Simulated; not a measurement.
# Th, PBE: a self-consistent calculation at fixed positions

Program: an electronic-structure code (development build), plane waves with its own PAW datasets. The cell is a known structure type with other elements put in, at an estimated volume. It was generated, and needn't be a real material.

## Input

Lengths are in Å, energies in eV and positions fractional. Keys for the starting density, mixing and convergence are left out.

```yaml
crystal:
  lattice:
    - [-2.062554, 2.062554, 2.062554]
    - [2.062554, -2.062554, 2.062554]
    - [2.062554, 2.062554, -2.062554]
  atoms:
    - { symbol: Th, position: [0.0, 0.0, 0.0] }
kpoints:
  mp_grid: { grid: [6, 6, 6], shift: [0.5, 0.5, 0.5] }
magnetization:
  spin_polarized: false
scf:
  occupations: { method: fermi_dirac }
  lower_state_search: "off"
hamiltonian:
  pseudopotentials: { kind: paw }
  xc: pbe
basis:
  ecutwfc: 420
```

## Result

- Free energy: -13233.4965 eV per cell, -13233.4965 eV per atom (its zero depends on the PAW datasets)
- Energy extrapolated to zero smearing: -13233.4613 eV per cell
- Valence electrons: 12
- k-points at the start of the run: 14
- Spin: not polarised

Electrons near each atom are the smooth valence density's integral over a sphere (radii in Å: Th 1.40). The spheres may overlap, only waves up to 11 Å⁻¹ are summed, and the values aren't ionic charges.

| Atom | Electrons |
|---|---|
| Th 1 | 8.57 |

Long-wave Fourier components of the smooth valence density, as its integral over the cell times exp(-iG·r), in electrons:

| h k l | d, Å | Re | Im |
|---|---|---|---|
| 0 0 1 | 2.917 | 3.51 | 0.00 |
| 0 1 0 | 2.917 | 3.51 | 0.00 |
| 0 1 -1 | 2.917 | 3.51 | 0.00 |
| 1 0 0 | 2.917 | 3.51 | 0.00 |
| 1 0 -1 | 2.917 | 3.51 | 0.00 |
| 1 -1 0 | 2.917 | 3.51 | 0.00 |
| 1 1 -1 | 2.063 | 1.21 | 0.00 |
| 1 -1 1 | 2.063 | 1.21 | 0.00 |
| 1 -1 -1 | 2.063 | 1.21 | 0.00 |
| 0 1 1 | 1.684 | 0.21 | 0.00 |
| 0 1 -2 | 1.684 | 0.21 | 0.00 |
| 1 0 1 | 1.684 | 0.21 | 0.00 |
| 1 0 -2 | 1.684 | 0.21 | 0.00 |
| 1 -2 0 | 1.684 | 0.21 | 0.00 |

This state isn't known to be the ground state.
